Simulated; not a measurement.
# Au2F12Ca, PBE: a self-consistent calculation at fixed positions

Program: an electronic-structure code (development build), plane waves with its own PAW datasets. The cell is strained, with displaced atoms. It was generated, and needn't be a real material.

## Input

Lengths are in Å, energies in eV and positions fractional. Keys for the starting density, mixing and convergence are left out.

```yaml
crystal:
  lattice:
    - [4.809532, -0.042754, -0.048442]
    - [-0.042754, 4.934351, -0.087554]
    - [-0.081346, -0.147023, 8.309269]
  atoms:
    - { symbol: Au, position: [0.006421, 0.529966, 0.282066] }
    - { symbol: Au, position: [0.469482, 0.99366, 0.705444] }
    - { symbol: F, position: [0.271016, 0.779626, 0.268047] }
    - { symbol: F, position: [0.775303, 0.727435, 0.72778] }
    - { symbol: F, position: [0.761733, 0.254586, 0.280383] }
    - { symbol: F, position: [0.241993, 0.254115, 0.717794] }
    - { symbol: F, position: [0.004428, 0.477663, 0.066241] }
    - { symbol: F, position: [0.506675, 0.020731, 0.940774] }
    - { symbol: F, position: [0.985376, 0.482998, 0.485067] }
    - { symbol: F, position: [0.503832, 0.997289, 0.503215] }
    - { symbol: Ca, position: [0.996808, 0.998014, 0.992584] }
    - { symbol: F, position: [0.245099, 0.223849, 0.276963] }
    - { symbol: F, position: [0.221036, 0.739599, 0.72045] }
    - { symbol: F, position: [0.755515, 0.765273, 0.270688] }
    - { symbol: F, position: [0.761392, 0.281823, 0.721385] }
kpoints:
  mp_grid: { grid: [4, 4, 2], shift: [0.0, 0.5, 0.5] }
magnetization:
  spin_polarized: false
scf:
  occupations: { method: fermi_dirac, width: 0.0485 }
  lower_state_search: "off"
hamiltonian:
  pseudopotentials: { kind: paw }
  xc: pbe
basis:
  ecutwfc: 420
```

## Result

- Free energy: -37796.7285 eV per cell, -2519.7819 eV per atom (its zero depends on the PAW datasets)
- Energy extrapolated to zero smearing: -37796.7285 eV per cell
- Valence electrons: 132
- k-points at the start of the run: 16
- Spin: not polarised

Electrons near each atom are the smooth valence density's integral over a sphere (radii in Å: Au 1.40, F 0.96, Ca 1.40). The spheres may overlap, only waves up to 11 Å⁻¹ are summed, and the values aren't ionic charges.

| Atom | Electrons |
|---|---|
| Au 1 | 20.66 |
| Au 2 | 20.05 |
| F 3 | 6.84 |
| F 4 | 6.67 |
| F 5 | 6.81 |
| F 6 | 6.88 |
| F 7 | 6.84 |
| F 8 | 6.74 |
| F 9 | 6.86 |
| F 10 | 6.87 |
| Ca 11 | 8.23 |
| F 12 | 6.71 |
| F 13 | 6.86 |
| F 14 | 6.91 |
| F 15 | 6.66 |

Long-wave Fourier components of the smooth valence density, as its integral over the cell times exp(-iG·r), in electrons:

| h k l | d, Å | Re | Im |
|---|---|---|---|
| 0 0 1 | 8.304 | -9.49 | -0.83 |
| 0 1 0 | 4.931 | 7.60 | 1.11 |
| 1 0 0 | 4.808 | 10.5 | -2.32 |
| 0 1 -1 | 4.308 | 4.20 | -28.6 |
| 1 0 -1 | 4.198 | 5.57 | 30.1 |
| 0 1 1 | 4.175 | 7.69 | 27.1 |
| 0 0 2 | 4.152 | -43.8 | -1.98 |
| 1 0 1 | 4.125 | 8.75 | -28.7 |
| 1 -1 0 | 3.474 | -42.0 | -6.10 |
| 1 1 0 | 3.412 | -41.5 | -3.53 |
| 0 1 -2 | 3.233 | 6.92 | -2.20 |
| 1 -1 1 | 3.217 | 15.2 | 2.44 |
| 1 1 -1 | 3.200 | 9.97 | 1.28 |
| 1 -1 -1 | 3.193 | 9.75 | 0.45 |

This state isn't known to be the ground state.
